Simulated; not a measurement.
# NbCrF6, PBE +U: a self-consistent calculation at fixed positions

Program: an electronic-structure code (development build), plane waves with its own PAW datasets. The cell is a slab in vacuum. It was generated, and needn't be a real material.

## Input

Lengths are in Å, energies in eV and positions fractional. Keys for the starting density, mixing and convergence are left out.

```yaml
crystal:
  lattice:
    - [5.624806, 0.0, 0.0]
    - [2.779334, -5.097824, 0.0]
    - [0.0, 0.0, 20.56840664]
  atoms:
    - { symbol: Nb, position: [0.752934, 0.650887, 0.58674485], spin: 1.0 }
    - { symbol: Cr, position: [0.378815, 0.339923, 0.47557246], spin: -3.0 }
    - { symbol: F, position: [0.220617, 0.174509, 0.42135565] }
    - { symbol: F, position: [0.064479, 0.485394, 0.53566064] }
    - { symbol: F, position: [0.587824, 0.496361, 0.53467762] }
    - { symbol: F, position: [0.733022, 0.173859, 0.42018989] }
    - { symbol: F, position: [0.179884, 0.7475, 0.41325515] }
    - { symbol: F, position: [0.593493, 0.938602, 0.54301915] }
kpoints:
  mp_grid: { grid: [4, 4, 1], shift: [0.5, 0.0, 0.0] }
magnetization:
  spin_polarized: true
scf:
  occupations: { method: fermi_dirac, width: 0.1497 }
hamiltonian:
  pseudopotentials: { kind: paw }
  xc: pbe
  hubbard:
    projectors: all-electron-ortho-atomic
    sites:
      - { species: Cr, l: d, u_eff: 4.69 }
      - { species: Nb, l: d, u_eff: 3.4 }
efield:
  axis: 3
  dipole_correction: true
basis:
  ecutwfc: 420
```

## Result

- Free energy: -12769.9189 eV per cell, -1596.2399 eV per atom (its zero depends on the PAW datasets)
- Energy extrapolated to zero smearing: -12769.7574 eV per cell
- Valence electrons: 69
- k-points at the start of the run: 8
- Spin: collinear
- Total spin moment of the cell: about -0.1 μB

Electrons near each atom are the smooth valence density's integral over a sphere (radii in Å: Nb 1.40, Cr 1.40, F 0.96). The spheres may overlap, only waves up to 11 Å⁻¹ are summed, and the values aren't ionic charges. The spin moments are the program's own, from other spheres that don't overlap.

| Atom | Electrons | Spin moment, μB |
|---|---|---|
| Nb 1 | 12.26 | 0.64 |
| Cr 2 | 12.99 | -2.81 |
| F 3 | 6.57 | 0.19 |
| F 4 | 6.82 | 0.04 |
| F 5 | 6.77 | 0.04 |
| F 6 | 6.52 | 0.29 |
| F 7 | 6.42 | 0.54 |
| F 8 | 6.85 | 0.01 |

Long-wave Fourier components of the smooth valence density, as its integral over the cell times exp(-iG·r), in electrons:

| h k l | d, Å | Re | Im |
|---|---|---|---|
| 0 0 1 | 20.568 | -63.0 | -1.15 |
| 0 0 2 | 10.284 | 47.1 | 1.98 |
| 0 0 3 | 6.856 | -26.2 | -1.87 |
| 0 0 4 | 5.142 | 6.15 | 0.18 |
| 0 1 0 | 5.098 | -13.1 | -5.18 |
| 0 1 1 | 4.948 | 4.39 | -0.24 |
| 0 1 -1 | 4.948 | 20.8 | 11.9 |
| 1 0 0 | 4.939 | -9.84 | 0.43 |
| 1 1 0 | 4.912 | -10.9 | 8.20 |
| 1 0 1 | 4.802 | -0.23 | -1.38 |
| 1 0 -1 | 4.802 | 20.1 | 1.93 |
| 1 1 1 | 4.777 | 15.9 | -17.1 |
| 1 1 -1 | 4.777 | 4.60 | 0.27 |
| 0 1 2 | 4.567 | 2.88 | 2.91 |

This state isn't known to be the ground state.
